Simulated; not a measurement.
# RuCs2Br6, r2SCAN +U: a self-consistent calculation at fixed positions

Program: an electronic-structure code (development build), plane waves with its own PAW datasets. The cell is a known structure type with other elements put in, at an estimated volume. It was generated, and needn't be a real material.

## Input

Lengths are in Å, energies in eV and positions fractional. Keys for the starting density, mixing and convergence are left out.

```yaml
crystal:
  lattice:
    - [0.0, 5.60419164, 5.60419164]
    - [5.60419164, 0.0, 5.60419164]
    - [5.60419164, 5.60419164, 0.0]
  symmetry: { detect: false, time_reversal: true }
  atoms:
    - { symbol: Ru, position: [0.0, 0.0, 0.0], spin: 4.0 }
    - { symbol: Cs, position: [0.25, 0.25, 0.25] }
    - { symbol: Cs, position: [0.75, 0.75, 0.75] }
    - { symbol: Br, position: [0.781557856, 0.218442144, 0.218442144] }
    - { symbol: Br, position: [0.218442144, 0.781557856, 0.781557856] }
    - { symbol: Br, position: [0.218442144, 0.781557856, 0.218442144] }
    - { symbol: Br, position: [0.781557856, 0.218442144, 0.781557856] }
    - { symbol: Br, position: [0.218442144, 0.218442144, 0.781557856] }
    - { symbol: Br, position: [0.781557856, 0.781557856, 0.218442144] }
kpoints:
  mp_grid: { grid: [3, 3, 3], shift: [0.0, 0.0, 0.0] }
magnetization:
  spin_polarized: true
scf:
  occupations: { method: fermi_dirac }
hamiltonian:
  pseudopotentials: { kind: paw }
  xc: r2scan
  hubbard:
    projectors: all-electron-ortho-atomic
    sites: [{ species: Ru, l: d, u_eff: 3.27 }]
basis:
  ecutwfc: 500
```

## Result

- Free energy: -34028.1584 eV per cell, -3780.9065 eV per atom (its zero depends on the PAW datasets)
- Energy extrapolated to zero smearing: -34028.1583 eV per cell
- Valence electrons: 76
- k-points at the start of the run: 14
- Spin: collinear
- Total spin moment of the cell: about 2.0 μB

Electrons near each atom are the smooth valence density's integral over a sphere (radii in Å: Ru 1.40, Cs 1.40, Br 1.40). The spheres may overlap, only waves up to 11 Å⁻¹ are summed, and the values aren't ionic charges. The spin moments are the program's own, from other spheres that don't overlap.

| Atom | Electrons | Spin moment, μB |
|---|---|---|
| Ru 1 | 15.07 | 1.58 |
| Cs 2 | 6.67 | 0.00 |
| Cs 3 | 6.67 | 0.00 |
| Br 4 | 6.13 | 0.01 |
| Br 5 | 6.13 | 0.01 |
| Br 6 | 6.14 | 0.00 |
| Br 7 | 6.14 | 0.00 |
| Br 8 | 6.13 | 0.01 |
| Br 9 | 6.13 | 0.01 |

Eigenvalues of the Hubbard occupation matrices (spin up; spin down):

- Ru 1 4d: 0.61 0.61 0.99 0.99 0.99; 0.19 0.20 0.51 0.54 0.99

Long-wave Fourier components of the smooth valence density, as its integral over the cell times exp(-iG·r), in electrons:

| h k l | d, Å | Re | Im |
|---|---|---|---|
| 0 0 1 | 6.471 | 20.9 | 0.00 |
| 0 1 0 | 6.471 | 20.9 | 0.00 |
| 1 0 0 | 6.471 | 20.9 | 0.00 |
| 1 1 1 | 6.471 | 20.9 | 0.00 |
| 0 1 1 | 5.604 | 12.8 | 0.00 |
| 1 0 1 | 5.604 | 12.7 | 0.00 |
| 1 1 0 | 5.604 | 12.8 | 0.00 |
| 0 1 -1 | 3.963 | 13.4 | 0.00 |
| 1 0 -1 | 3.963 | 13.4 | 0.00 |
| 1 1 2 | 3.963 | 13.4 | 0.00 |
| 1 2 1 | 3.963 | 13.5 | 0.00 |
| 1 -1 0 | 3.963 | 13.4 | 0.00 |
| 2 1 1 | 3.963 | 13.4 | 0.00 |
| 0 1 2 | 3.380 | 9.20 | 0.00 |

This state isn't known to be the ground state.
